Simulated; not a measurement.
# K2Tm2S4, a composed functional +U: a self-consistent calculation at fixed positions

Program: an electronic-structure code (development build), plane waves with its own PAW datasets. The cell matches entry 2020015 of the Crystallography Open Database, at 1.023 times its volume per atom.

## Input

Lengths are in Å, energies in eV and positions fractional. Keys for the starting density, mixing and convergence are left out.

```yaml
crystal:
  lattice:
    - [4.00623356, 2.3129976, 14.67101047]
    - [-2.00311678, 1.1564988, 7.33550524]
    - [0.0, -2.3129976, 7.33550524]
  atoms:
    - { symbol: K, position: [0.0, 0.0, 0.0], spin: 0.0 }
    - { symbol: K, position: [0.5, 0.0, 0.0], spin: 0.0 }
    - { symbol: Tm, position: [0.25, 0.5, 0.5], spin: 2.0 }
    - { symbol: Tm, position: [0.75, 0.5, 0.5], spin: -2.0 }
    - { symbol: S, position: [0.11688, 0.23376, 0.23376], spin: 0.0 }
    - { symbol: S, position: [0.61688, 0.23376, 0.23376], spin: 0.0 }
    - { symbol: S, position: [0.38312, 0.76624, 0.76624], spin: 0.0 }
    - { symbol: S, position: [0.88312, 0.76624, 0.76624], spin: 0.0 }
kpoints:
  mp_grid: { grid: [3, 5, 5], shift: [0.0, 0.5, 0.5] }
magnetization:
  spin_polarized: true
scf:
  occupations: { method: fermi_dirac }
hamiltonian:
  pseudopotentials: { kind: paw }
  xc: { exchange: slater, correlation: none }
  hubbard:
    projectors: all-electron-ortho-atomic
    sites: [{ species: Tm, l: f, u_eff: 4.74 }]
basis:
  ecutwfc: 420
```

## Result

- Free energy: -31246.8870 eV per cell, -3905.8609 eV per atom (its zero depends on the PAW datasets)
- Energy extrapolated to zero smearing: -31246.8791 eV per cell
- Valence electrons: 88
- k-points at the start of the run: 24
- Spin: collinear
- Total spin moment of the cell: about 0.0 μB

Electrons near each atom are the smooth valence density's integral over a sphere (radii in Å: K 1.40, Tm 1.40, S 1.32). The spheres may overlap, only waves up to 11 Å⁻¹ are summed, and the values aren't ionic charges. The spin moments are the program's own, from other spheres that don't overlap.

| Atom | Electrons | Spin moment, μB |
|---|---|---|
| K 1 | 7.86 | 0.00 |
| K 2 | 7.86 | 0.00 |
| Tm 3 | 20.66 | 1.91 |
| Tm 4 | 20.66 | -1.91 |
| S 5 | 5.30 | 0.01 |
| S 6 | 5.30 | -0.01 |
| S 7 | 5.30 | 0.01 |
| S 8 | 5.30 | -0.01 |

Long-wave Fourier components of the smooth valence density, as its integral over the cell times exp(-iG·r), in electrons:

| h k l | d, Å | Re | Im |
|---|---|---|---|
| 2 1 1 | 7.335 | -32.8 | 0.00 |
| 4 2 2 | 3.668 | 34.6 | 0.00 |
| 2 0 0 | 3.427 | -20.8 | 0.00 |
| 0 1 0 | 3.427 | -20.7 | 0.00 |
| 0 0 1 | 3.427 | -20.7 | 0.00 |
| 0 1 1 | 3.309 | 31.6 | 0.00 |
| 2 0 1 | 3.309 | 31.6 | 0.00 |
| 2 1 0 | 3.309 | 31.6 | 0.00 |
| 4 1 1 | 2.935 | 49.8 | 0.00 |
| 2 2 1 | 2.935 | 49.8 | 0.00 |
| 2 1 2 | 2.935 | 49.8 | 0.00 |
| 2 2 2 | 2.725 | -15.9 | 0.00 |
| 4 2 1 | 2.725 | -15.9 | 0.00 |
| 4 1 2 | 2.725 | -15.9 | 0.00 |

This state isn't known to be the ground state. An open f shell has many self-consistent states, and a run often ends in a higher one.
